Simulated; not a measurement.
# Y2O8Pb2, a composed functional: a self-consistent calculation at fixed positions

Program: an electronic-structure code (development build), plane waves with its own PAW datasets. The cell is a known structure type with other elements put in, at an estimated volume. It was generated, and needn't be a real material.

## Input

Lengths are in Å, energies in eV and positions fractional. Keys for the starting density, mixing and convergence are left out.

```yaml
crystal:
  lattice:
    - [5.580141, 0.0, 0.0]
    - [0.0, 5.741289, 0.0]
    - [-0.604726, 0.0, 5.34911]
  atoms:
    - { symbol: "Y", position: [0.25, 0.7658, 0.0] }
    - { symbol: "Y", position: [0.75, 0.2342, 0.0] }
    - { symbol: O, position: [0.489, 0.434, 0.268] }
    - { symbol: O, position: [0.011, 0.434, 0.732] }
    - { symbol: O, position: [0.511, 0.566, 0.732] }
    - { symbol: O, position: [0.989, 0.566, 0.268] }
    - { symbol: Pb, position: [0.25, 0.3056, 0.5] }
    - { symbol: Pb, position: [0.75, 0.6944, 0.5] }
    - { symbol: O, position: [0.102, 0.084, 0.252] }
    - { symbol: O, position: [0.398, 0.084, 0.748] }
    - { symbol: O, position: [0.898, 0.916, 0.748] }
    - { symbol: O, position: [0.602, 0.916, 0.252] }
kpoints:
  mp_grid: { grid: [3, 3, 4], shift: [0.0, 0.5, 0.0] }
magnetization:
  spin_polarized: false
scf:
  occupations: { method: fermi_dirac }
  lower_state_search: "off"
hamiltonian:
  pseudopotentials: { kind: paw }
  xc: { exchange: r2scan, correlation: pbesol }
basis:
  ecutwfc: 500
```

## Result

- Free energy: -36164.5122 eV per cell, -3013.7094 eV per atom (its zero depends on the PAW datasets)
- Energy extrapolated to zero smearing: -36164.3081 eV per cell
- Valence electrons: 98
- k-points at the start of the run: 14
- Spin: not polarised

Electrons near each atom are the smooth valence density's integral over a sphere (radii in Å: Y 1.40, O 0.95, Pb 1.40). The spheres may overlap, only waves up to 11 Å⁻¹ are summed, and the values aren't ionic charges.

| Atom | Electrons |
|---|---|
| Y 1 | 8.63 |
| Y 2 | 8.63 |
| O 3 | 5.68 |
| O 4 | 5.68 |
| O 5 | 5.68 |
| O 6 | 5.68 |
| Pb 7 | 12.50 |
| Pb 8 | 12.50 |
| O 9 | 5.69 |
| O 10 | 5.69 |
| O 11 | 5.69 |
| O 12 | 5.69 |

Long-wave Fourier components of the smooth valence density, as its integral over the cell times exp(-iG·r), in electrons:

| h k l | d, Å | Re | Im |
|---|---|---|---|
| 0 1 0 | 5.741 | -7.12 | 0.00 |
| 0 0 1 | 5.349 | -8.37 | 0.00 |
| 1 1 0 | 3.988 | -11.0 | 0.00 |
| 1 -1 0 | 3.988 | 11.0 | 0.00 |
| 0 1 1 | 3.914 | 9.51 | 0.00 |
| 0 1 -1 | 3.914 | 9.51 | 0.00 |
| 1 1 -1 | 3.329 | 27.0 | 0.00 |
| 1 -1 -1 | 3.329 | -27.0 | 0.00 |
| 1 1 1 | 3.080 | 24.9 | 0.00 |
| 1 -1 1 | 3.080 | -24.9 | 0.00 |
| 0 2 0 | 2.871 | 0.03 | 0.00 |
| 2 0 0 | 2.772 | -1.25 | 0.00 |
| 0 0 2 | 2.675 | -10.6 | 0.00 |
| 2 0 -1 | 2.583 | 15.4 | 0.00 |

This state isn't known to be the ground state.
